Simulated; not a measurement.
# Ba2F4, r2SCAN with spin-orbit coupling: a self-consistent calculation at fixed positions

Program: an electronic-structure code (development build), plane waves with its own PAW datasets. The cell is strained, with displaced atoms. It was generated, and needn't be a real material.

## Input

Lengths are in Å, energies in eV and positions fractional. Keys for the starting density, mixing and convergence are left out.

```yaml
crystal:
  lattice:
    - [-3.161259, -0.052494, 3.074175]
    - [3.153103, 0.070796, 3.066019]
    - [0.123289, 6.239193, 0.018302]
  atoms:
    - { symbol: Ba, position: [0.013437, 0.99922, 0.028687] }
    - { symbol: Ba, position: [0.492237, 0.482362, 0.510695] }
    - { symbol: F, position: [0.928418, 0.477088, 0.236448] }
    - { symbol: F, position: [0.570015, 0.964397, 0.784492] }
    - { symbol: F, position: [0.010877, 0.469968, 0.728473] }
    - { symbol: F, position: [0.522461, 0.967032, 0.23237] }
kpoints:
  mp_grid: { grid: [4, 4, 3], shift: [0.0, 0.5, 0.0] }
magnetization:
  noncollinear: true
  spin_orbit: true
scf:
  occupations: { method: methfessel_paxton, width: 0.0133 }
hamiltonian:
  pseudopotentials: { kind: paw_fr }
  xc: r2scan
basis:
  ecutwfc: 500
```

## Result

- Free energy: -15153.8687 eV per cell, -2525.6448 eV per atom (its zero depends on the PAW datasets)
- Energy extrapolated to zero smearing: -15153.8687 eV per cell
- Valence electrons: 48
- k-points at the start of the run: 24
- Spin: spinor wavefunctions, with every site's spin moment under 0.01 μB

Electrons near each atom are the smooth valence density's integral over a sphere (radii in Å: Ba 1.40, F 0.96). The spheres may overlap, only waves up to 11 Å⁻¹ are summed, and the values aren't ionic charges.

| Atom | Electrons |
|---|---|
| Ba 1 | 7.39 |
| Ba 2 | 7.33 |
| F 3 | 6.74 |
| F 4 | 6.73 |
| F 5 | 6.73 |
| F 6 | 6.74 |

Long-wave Fourier components of the smooth valence density, as its integral over the cell times exp(-iG·r), in electrons:

| h k l | d, Å | Re | Im |
|---|---|---|---|
| 0 0 1 | 6.236 | 1.83 | -0.95 |
| 1 0 0 | 4.407 | 0.03 | 5.27 |
| 0 1 0 | 4.395 | -0.06 | 0.02 |
| 0 1 1 | 3.647 | 11.8 | -0.12 |
| 1 0 -1 | 3.639 | 5.75 | 0.72 |
| 1 0 1 | 3.560 | 8.14 | 0.80 |
| 0 1 -1 | 3.540 | 11.0 | 2.19 |
| 1 -1 0 | 3.155 | -13.4 | 4.66 |
| 0 0 2 | 3.118 | -14.7 | -3.16 |
| 1 1 0 | 3.070 | -14.3 | -2.73 |
| 1 -1 -1 | 2.861 | 3.24 | -0.04 |
| 1 -1 1 | 2.772 | -5.61 | 0.96 |
| 1 1 1 | 2.761 | -5.23 | -1.69 |
| 1 1 -1 | 2.748 | 2.53 | 0.25 |

This state isn't known to be the ground state.
